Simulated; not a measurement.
# Cd4Bi4Sb4, a composed functional: a self-consistent calculation at fixed positions

Program: an electronic-structure code (development build), plane waves with its own PAW datasets. The cell is a known structure type with other elements put in, at an estimated volume. It was generated, and needn't be a real material.

## Input

Lengths are in Å, energies in eV and positions fractional. Keys for the starting density, mixing and convergence are left out.

```yaml
crystal:
  lattice:
    - [8.165769, 0.0, 0.0]
    - [0.0, 4.87829, 0.0]
    - [0.0, 0.0, 8.502306]
  atoms:
    - { symbol: Cd, position: [0.8427, 0.75, 0.4136] }
    - { symbol: Cd, position: [0.6573, 0.25, 0.9136] }
    - { symbol: Cd, position: [0.3427, 0.75, 0.0864] }
    - { symbol: Cd, position: [0.1573, 0.25, 0.5864] }
    - { symbol: Bi, position: [0.4952, 0.75, 0.6724] }
    - { symbol: Bi, position: [0.0048, 0.25, 0.1724] }
    - { symbol: Bi, position: [0.9952, 0.75, 0.8276] }
    - { symbol: Bi, position: [0.5048, 0.25, 0.3276] }
    - { symbol: Sb, position: [0.6963, 0.75, 0.0987] }
    - { symbol: Sb, position: [0.8037, 0.25, 0.5987] }
    - { symbol: Sb, position: [0.1963, 0.75, 0.4013] }
    - { symbol: Sb, position: [0.3037, 0.25, 0.9013] }
kpoints:
  mp_grid: { grid: [3, 4, 2], shift: [0.0, 0.5, 0.0] }
magnetization:
  spin_polarized: false
scf:
  occupations: { method: cold, width: 0.0111 }
  lower_state_search: "off"
hamiltonian:
  pseudopotentials: { kind: paw }
  xc:
    exchange: { pbe: { weight: 1.0, kappa: 1.092, mu: 0.2413 } }
    correlation: { pbe: { weight: 1.0, beta: 0.0827 } }
basis:
  ecutwfc: 420
```

## Result

- Free energy: -108826.9194 eV per cell, -9068.9099 eV per atom (its zero depends on the PAW datasets)
- Energy extrapolated to zero smearing: -108826.9195 eV per cell
- Valence electrons: 200
- k-points at the start of the run: 8
- Spin: not polarised

Electrons near each atom are the smooth valence density's integral over a sphere (radii in Å: Cd 1.40, Bi 1.40, Sb 1.40). The spheres may overlap, only waves up to 11 Å⁻¹ are summed, and the values aren't ionic charges.

| Atom | Electrons |
|---|---|
| Cd 1 | 18.73 |
| Cd 2 | 18.73 |
| Cd 3 | 18.73 |
| Cd 4 | 18.73 |
| Bi 5 | 12.66 |
| Bi 6 | 12.66 |
| Bi 7 | 12.66 |
| Bi 8 | 12.66 |
| Sb 9 | 13.06 |
| Sb 10 | 13.06 |
| Sb 11 | 13.06 |
| Sb 12 | 13.06 |

Long-wave Fourier components of the smooth valence density, as its integral over the cell times exp(-iG·r), in electrons:

| h k l | d, Å | Re | Im |
|---|---|---|---|
| 1 0 1 | 5.889 | -24.1 | 0.00 |
| 1 0 -1 | 5.889 | -24.1 | 0.00 |
| 0 0 2 | 4.251 | 21.0 | 0.00 |
| 0 1 1 | 4.231 | 22.1 | 0.00 |
| 0 1 -1 | 4.231 | -22.1 | 0.00 |
| 2 0 0 | 4.083 | -18.2 | 0.00 |
| 1 0 2 | 3.771 | -8.87 | 0.00 |
| 1 0 -2 | 3.771 | 8.87 | 0.00 |
| 1 1 1 | 3.757 | 11.1 | 0.00 |
| 1 1 -1 | 3.757 | 11.1 | 0.00 |
| 1 -1 1 | 3.757 | -11.1 | 0.00 |
| 1 -1 -1 | 3.757 | -11.1 | 0.00 |
| 2 0 1 | 3.680 | 11.8 | 0.00 |
| 2 0 -1 | 3.680 | -11.8 | 0.00 |

This state isn't known to be the ground state.
